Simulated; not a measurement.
# Mg2CuCeScB12, PBE: a self-consistent calculation at fixed positions

Program: an electronic-structure code (development build), plane waves with its own PAW datasets. The cell is a stack of two films. It was generated, and needn't be a real material.

## Input

Lengths are in Å, energies in eV and positions fractional. Keys for the starting density, mixing and convergence are left out.

```yaml
crystal:
  lattice:
    - [5.237454, -0.018968, 0.076237]
    - [2.6023, 4.611641, -0.017909]
    - [0.140073, -0.118867, 9.555076]
  atoms:
    - { symbol: Mg, position: [0.303215, 0.890928, 0.164524] }
    - { symbol: Mg, position: [0.980009, 0.595139, 0.376856] }
    - { symbol: Cu, position: [0.646525, 0.275845, 0.251647] }
    - { symbol: Ce, position: [0.990596, 0.585525, 0.0591] }
    - { symbol: Sc, position: [0.325124, 0.962634, 0.642852] }
    - { symbol: B, position: [0.019515, 0.941234, 0.872902] }
    - { symbol: B, position: [0.672359, 0.949646, 0.87377] }
    - { symbol: B, position: [0.447959, 0.404882, 0.576181] }
    - { symbol: B, position: [0.766346, 0.378442, 0.572171] }
    - { symbol: B, position: [0.955369, 0.278791, 0.869956] }
    - { symbol: B, position: [0.890773, 0.47491, 0.727836] }
    - { symbol: B, position: [0.234567, 0.495693, 0.745378] }
    - { symbol: B, position: [0.313008, 0.289209, 0.863076] }
    - { symbol: B, position: [0.759072, 0.071717, 0.563918] }
    - { symbol: B, position: [0.374588, 0.595711, 0.881909] }
    - { symbol: B, position: [0.689486, 0.595109, 0.858883] }
    - { symbol: B, position: [0.896101, 0.84692, 0.733713] }
kpoints:
  mp_grid: { grid: [4, 4, 2], shift: [0.5, 0.5, 0.0] }
magnetization:
  spin_polarized: false
scf:
  occupations: { method: fermi_dirac }
  lower_state_search: "off"
hamiltonian:
  pseudopotentials: { kind: paw }
  xc: pbe
basis:
  ecutwfc: 420
```

## Result

- Free energy: -21048.5686 eV per cell, -1238.1511 eV per atom (its zero depends on the PAW datasets)
- Energy extrapolated to zero smearing: -21048.4407 eV per cell
- Valence electrons: 98
- k-points at the start of the run: 16
- Spin: not polarised

Electrons near each atom are the smooth valence density's integral over a sphere (radii in Å: Mg 1.40, Cu 1.40, Ce 1.40, Sc 1.40, B 1.15). The spheres may overlap, only waves up to 11 Å⁻¹ are summed, and the values aren't ionic charges.

| Atom | Electrons |
|---|---|
| Mg 1 | 8.79 |
| Mg 2 | 8.75 |
| Cu 3 | 18.08 |
| Ce 4 | 9.58 |
| Sc 5 | 9.38 |
| B 6 | 3.37 |
| B 7 | 3.18 |
| B 8 | 3.06 |
| B 9 | 3.20 |
| B 10 | 3.57 |
| B 11 | 3.50 |
| B 12 | 3.55 |
| B 13 | 3.43 |
| B 14 | 2.97 |
| B 15 | 3.26 |
| B 16 | 3.79 |
| B 17 | 3.27 |

Long-wave Fourier components of the smooth valence density, as its integral over the cell times exp(-iG·r), in electrons:

| h k l | d, Å | Re | Im |
|---|---|---|---|
| 0 0 1 | 9.550 | 4.72 | -5.01 |
| 0 0 2 | 4.775 | -19.8 | -5.21 |
| 0 1 0 | 4.620 | -6.70 | -3.53 |
| 1 0 0 | 4.568 | 1.13 | 4.65 |
| 1 1 0 | 4.542 | 4.25 | 3.40 |
| 0 1 -1 | 4.199 | 6.87 | -1.62 |
| 1 0 1 | 4.182 | 13.4 | 0.99 |
| 1 1 1 | 4.123 | 7.68 | -11.7 |
| 0 1 1 | 4.120 | -9.51 | 10.7 |
| 1 1 -1 | 4.081 | -8.62 | 10.2 |
| 1 0 -1 | 4.062 | -7.64 | -6.80 |
| 1 0 2 | 3.364 | 0.80 | 3.34 |
| 0 1 -2 | 3.361 | -5.36 | 25.6 |
| 1 1 2 | 3.313 | -27.2 | -6.37 |

This state isn't known to be the ground state.
